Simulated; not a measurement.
# Os2Sb4, PBE: a self-consistent calculation at fixed positions

Program: an electronic-structure code (development build), plane waves with its own PAW datasets. The cell is a known structure type with other elements put in, then strained and with its atoms displaced. It was generated, and needn't be a real material.

## Input

Lengths are in Å, energies in eV and positions fractional. Keys for the starting density, mixing and convergence are left out.

```yaml
crystal:
  lattice:
    - [5.78824, 0.009973, 0.027901]
    - [0.011391, 6.644245, -0.028081]
    - [0.015453, -0.013617, 3.223648]
  atoms:
    - { symbol: Os, position: [0.95807, 0.028229, 0.939678] }
    - { symbol: Os, position: [0.448957, 0.528854, 0.599286] }
    - { symbol: Sb, position: [0.149687, 0.368941, 0.070628] }
    - { symbol: Sb, position: [0.890114, 0.597566, 0.022613] }
    - { symbol: Sb, position: [0.618887, 0.191241, 0.590764] }
    - { symbol: Sb, position: [0.322859, 0.866598, 0.519115] }
kpoints:
  mp_grid: { grid: [3, 3, 6], shift: [0.5, 0.5, 0.5] }
magnetization:
  spin_polarized: false
scf:
  occupations: { method: fermi_dirac }
  lower_state_search: "off"
hamiltonian:
  pseudopotentials: { kind: paw }
  xc: pbe
basis:
  ecutwfc: 420
```

## Result

- Free energy: -48699.8080 eV per cell, -8116.6347 eV per atom (its zero depends on the PAW datasets)
- Energy extrapolated to zero smearing: -48699.7775 eV per cell
- Valence electrons: 92
- k-points at the start of the run: 27
- Spin: not polarised

Electrons near each atom are the smooth valence density's integral over a sphere (radii in Å: Os 1.40, Sb 1.40). The spheres may overlap, only waves up to 11 Å⁻¹ are summed, and the values aren't ionic charges.

| Atom | Electrons |
|---|---|
| Os 1 | 14.82 |
| Os 2 | 15.18 |
| Sb 3 | 13.89 |
| Sb 4 | 13.55 |
| Sb 5 | 13.42 |
| Sb 6 | 13.38 |

Long-wave Fourier components of the smooth valence density, as its integral over the cell times exp(-iG·r), in electrons:

| h k l | d, Å | Re | Im |
|---|---|---|---|
| 0 1 0 | 6.644 | -6.09 | -4.51 |
| 1 0 0 | 5.788 | 2.55 | -5.68 |
| 1 1 0 | 4.372 | 9.97 | 3.20 |
| 1 -1 0 | 4.357 | -0.24 | 3.22 |
| 0 2 0 | 3.322 | 13.2 | -3.45 |
| 0 0 1 | 3.223 | 1.67 | 10.3 |
| 0 1 -1 | 2.910 | -6.81 | -7.20 |
| 2 0 0 | 2.894 | 8.95 | 8.12 |
| 0 1 1 | 2.890 | -4.33 | 0.88 |
| 1 2 0 | 2.885 | 30.3 | -2.42 |
| 1 -2 0 | 2.877 | -16.3 | -0.87 |
| 1 0 1 | 2.828 | 30.6 | -2.40 |
| 1 0 -1 | 2.805 | 37.5 | 14.6 |
| 2 1 0 | 2.657 | -24.5 | -2.35 |

This state isn't known to be the ground state.
